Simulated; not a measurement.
# Be4Pd4, a composed functional: a self-consistent calculation at fixed positions

Program: an electronic-structure code (development build), plane waves with its own PAW datasets. The cell is a known structure type with other elements put in, at an estimated volume. It was generated, and needn't be a real material.

## Input

Lengths are in Å, energies in eV and positions fractional. Keys for the starting density, mixing and convergence are left out.

```yaml
crystal:
  lattice:
    - [5.590495, 0.0, 0.0]
    - [0.0, 2.907673, 0.0]
    - [-0.302665, 0.0, 5.517205]
  atoms:
    - { symbol: Be, position: [0.318, 0.25, 0.9211] }
    - { symbol: Be, position: [0.682, 0.75, 0.0789] }
    - { symbol: Pd, position: [0.4737, 0.25, 0.3092] }
    - { symbol: Pd, position: [0.5263, 0.75, 0.6908] }
    - { symbol: Pd, position: [0.0076, 0.25, 0.1871] }
    - { symbol: Pd, position: [0.9924, 0.75, 0.8129] }
    - { symbol: Be, position: [0.8215, 0.25, 0.5492] }
    - { symbol: Be, position: [0.1785, 0.75, 0.4508] }
kpoints:
  mp_grid: { grid: [3, 6, 3], shift: [0.0, 0.5, 0.0] }
magnetization:
  spin_polarized: false
scf:
  occupations: { method: fermi_dirac }
  lower_state_search: "off"
hamiltonian:
  pseudopotentials: { kind: paw }
  xc: { exchange: { b88: 0.63, rpw86: 0.37 }, correlation: pbe }
basis:
  ecutwfc: 420
```

## Result

- Free energy: -28378.4713 eV per cell, -3547.3089 eV per atom (its zero depends on the PAW datasets)
- Energy extrapolated to zero smearing: -28378.4338 eV per cell
- Valence electrons: 80
- k-points at the start of the run: 15
- Spin: not polarised

Electrons near each atom are the smooth valence density's integral over a sphere (radii in Å: Be 1.31, Pd 1.40). The spheres may overlap, only waves up to 11 Å⁻¹ are summed, and the values aren't ionic charges.

| Atom | Electrons |
|---|---|
| Be 1 | 2.33 |
| Be 2 | 2.33 |
| Pd 3 | 17.75 |
| Pd 4 | 17.75 |
| Pd 5 | 17.78 |
| Pd 6 | 17.78 |
| Be 7 | 2.46 |
| Be 8 | 2.46 |

Long-wave Fourier components of the smooth valence density, as its integral over the cell times exp(-iG·r), in electrons:

| h k l | d, Å | Re | Im |
|---|---|---|---|
| 1 0 0 | 5.582 | 0.45 | 0.00 |
| 0 0 1 | 5.517 | 0.46 | 0.00 |
| 1 0 -1 | 4.036 | 24.4 | 0.00 |
| 1 0 1 | 3.821 | 13.6 | 0.00 |
| 2 0 0 | 2.791 | 41.3 | 0.00 |
| 0 0 2 | 2.759 | -30.1 | 0.00 |
| 1 1 0 | 2.579 | -4.27 | 0.00 |
| 1 -1 0 | 2.579 | 4.27 | 0.00 |
| 0 1 1 | 2.572 | -37.0 | 0.00 |
| 0 1 -1 | 2.572 | 37.0 | 0.00 |
| 2 0 -1 | 2.547 | -3.08 | 0.00 |
| 1 0 -2 | 2.529 | -1.78 | 0.00 |
| 2 0 1 | 2.437 | 4.51 | 0.00 |
| 1 0 2 | 2.421 | 2.54 | 0.00 |

This state isn't known to be the ground state.
